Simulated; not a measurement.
# CoCl2P2H4, a composed functional: a self-consistent calculation at fixed positions

Program: an electronic-structure code (development build), plane waves with its own PAW datasets. The cell is a known structure type with other elements put in, at an estimated volume. It was generated, and needn't be a real material.

## Input

Lengths are in Å, energies in eV and positions fractional. Keys for the starting density, mixing and convergence are left out.

```yaml
crystal:
  lattice:
    - [3.926357, 4.613789, 0.0]
    - [3.926357, -4.613789, 0.0]
    - [0.50785, 0.0, -3.816284]
  atoms:
    - { symbol: Co, position: [0.0, 0.0, 0.0] }
    - { symbol: Cl, position: [0.2373, 0.2373, 0.4418] }
    - { symbol: Cl, position: [0.7627, 0.7627, 0.5582] }
    - { symbol: P, position: [0.2378, 0.7622, 0.0] }
    - { symbol: P, position: [0.7622, 0.2378, 0.0] }
    - { symbol: H, position: [0.376155, 0.759709, 0.818848] }
    - { symbol: H, position: [0.240291, 0.623845, 0.181152] }
    - { symbol: H, position: [0.623845, 0.240291, 0.181152] }
    - { symbol: H, position: [0.759709, 0.376155, 0.818848] }
kpoints:
  mp_grid: { grid: [2, 2, 4], shift: [0, 0, 0] }
magnetization:
  spin_polarized: false
scf:
  occupations: { method: methfessel_paxton, width: 0.1181 }
hamiltonian:
  pseudopotentials: { kind: paw }
  xc: { exchange: pbe, correlation: pbe, exx: { coeff: 0.231 } }
basis:
  ecutwfc: 420
```

## Result

The hybrid ran on the mesh above. Its free energy and density were then corrected to a 3×3×5 mesh, by adding the change that a PBE run showed between the two meshes.

- Free energy: -8848.1688 eV per cell, -983.1299 eV per atom (its zero depends on the PAW datasets)
- Valence electrons: 45
- k-points at the start of the run: 9
- Spin: not polarised

Electrons near each atom are the smooth valence density's integral over a sphere (radii in Å: Co 1.39, Cl 1.28, P 1.39, H 0.66). The spheres may overlap, only waves up to 11 Å⁻¹ are summed, and the values aren't ionic charges.

| Atom | Electrons |
|---|---|
| Co 1 | 16.43 |
| Cl 2 | 6.11 |
| Cl 3 | 6.11 |
| P 4 | 5.57 |
| P 5 | 5.57 |
| H 6 | 1.10 |
| H 7 | 1.10 |
| H 8 | 1.10 |
| H 9 | 1.10 |

Long-wave Fourier components of the smooth valence density, as its integral over the cell times exp(-iG·r), in electrons:

| h k l | d, Å | Re | Im |
|---|---|---|---|
| 1 0 0 | 5.950 | 15.9 | 0.00 |
| 0 1 0 | 5.950 | 15.9 | 0.00 |
| 1 -1 0 | 4.614 | 16.3 | 0.00 |
| 1 1 0 | 3.892 | 12.1 | 0.00 |
| 0 0 1 | 3.816 | 11.8 | 0.00 |
| 1 0 1 | 3.370 | 9.25 | 0.00 |
| 0 1 1 | 3.370 | 9.25 | 0.00 |
| 0 1 -1 | 3.075 | 15.1 | 0.00 |
| 1 0 -1 | 3.075 | 15.1 | 0.00 |
| 2 0 0 | 2.975 | 0.82 | 0.00 |
| 0 2 0 | 2.975 | 0.82 | 0.00 |
| 1 -1 1 | 2.941 | 1.75 | 0.00 |
| 1 -1 -1 | 2.941 | 1.75 | 0.00 |
| 1 1 1 | 2.925 | 24.2 | 0.00 |

This state isn't known to be the ground state.
